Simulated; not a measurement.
# K2Sb2Mn2, a composed functional: a self-consistent calculation at fixed positions

Program: an electronic-structure code (development build), plane waves with its own PAW datasets. The cell matches entry 1521901 of the Crystallography Open Database, at 1.036 times its volume per atom.

## Input

Lengths are in Å, energies in eV and positions fractional. Keys for the starting density, mixing and convergence are left out.

```yaml
crystal:
  lattice:
    - [4.683387, 0.0, 0.0]
    - [0.0, 4.683387, 0.0]
    - [0.0, 0.0, 8.216414]
  atoms:
    - { symbol: K, position: [0.0, 0.5, 0.656] }
    - { symbol: K, position: [0.5, 0.0, 0.344] }
    - { symbol: Sb, position: [0.0, 0.5, 0.196] }
    - { symbol: Sb, position: [0.5, 0.0, 0.804] }
    - { symbol: Mn, position: [0.0, 0.0, 0.0] }
    - { symbol: Mn, position: [0.5, 0.5, 0.0] }
kpoints:
  mp_grid: { grid: [4, 4, 3], shift: [0.5, 0.5, 0.5] }
magnetization:
  spin_polarized: false
scf:
  occupations: { method: cold, width: 0.0915 }
  lower_state_search: "off"
hamiltonian:
  pseudopotentials: { kind: paw }
  xc: { exchange: rpbe, correlation: lyp }
basis:
  ecutwfc: 420
```

## Result

- Free energy: -23871.7694 eV per cell, -3978.6282 eV per atom (its zero depends on the PAW datasets)
- Energy extrapolated to zero smearing: -23871.7795 eV per cell
- Valence electrons: 78
- k-points at the start of the run: 6
- Spin: not polarised

Electrons near each atom are the smooth valence density's integral over a sphere (radii in Å: K 1.40, Sb 1.40, Mn 1.40). The spheres may overlap, only waves up to 11 Å⁻¹ are summed, and the values aren't ionic charges.

| Atom | Electrons |
|---|---|
| K 1 | 7.85 |
| K 2 | 7.85 |
| Sb 3 | 13.16 |
| Sb 4 | 13.16 |
| Mn 5 | 14.07 |
| Mn 6 | 14.07 |

Long-wave Fourier components of the smooth valence density, as its integral over the cell times exp(-iG·r), in electrons:

| h k l | d, Å | Re | Im |
|---|---|---|---|
| 0 0 1 | 8.216 | 28.7 | 0.00 |
| 0 0 2 | 4.108 | 2.00 | 0.00 |
| 0 1 1 | 4.069 | 0.00 | 10.4 |
| 0 1 -1 | 4.069 | 0.00 | -10.4 |
| 1 0 1 | 4.069 | 0.00 | -10.4 |
| 1 0 -1 | 4.069 | 0.00 | 10.4 |
| 1 1 0 | 3.312 | -8.25 | 0.00 |
| 1 -1 0 | 3.312 | -8.25 | 0.00 |
| 0 1 2 | 3.088 | 0.00 | 20.9 |
| 0 1 -2 | 3.088 | 0.00 | -20.9 |
| 1 0 2 | 3.088 | 0.00 | -20.9 |
| 1 0 -2 | 3.088 | 0.00 | 20.9 |
| 1 1 1 | 3.071 | 20.9 | 0.00 |
| 1 1 -1 | 3.071 | 20.9 | 0.00 |

This state isn't known to be the ground state.
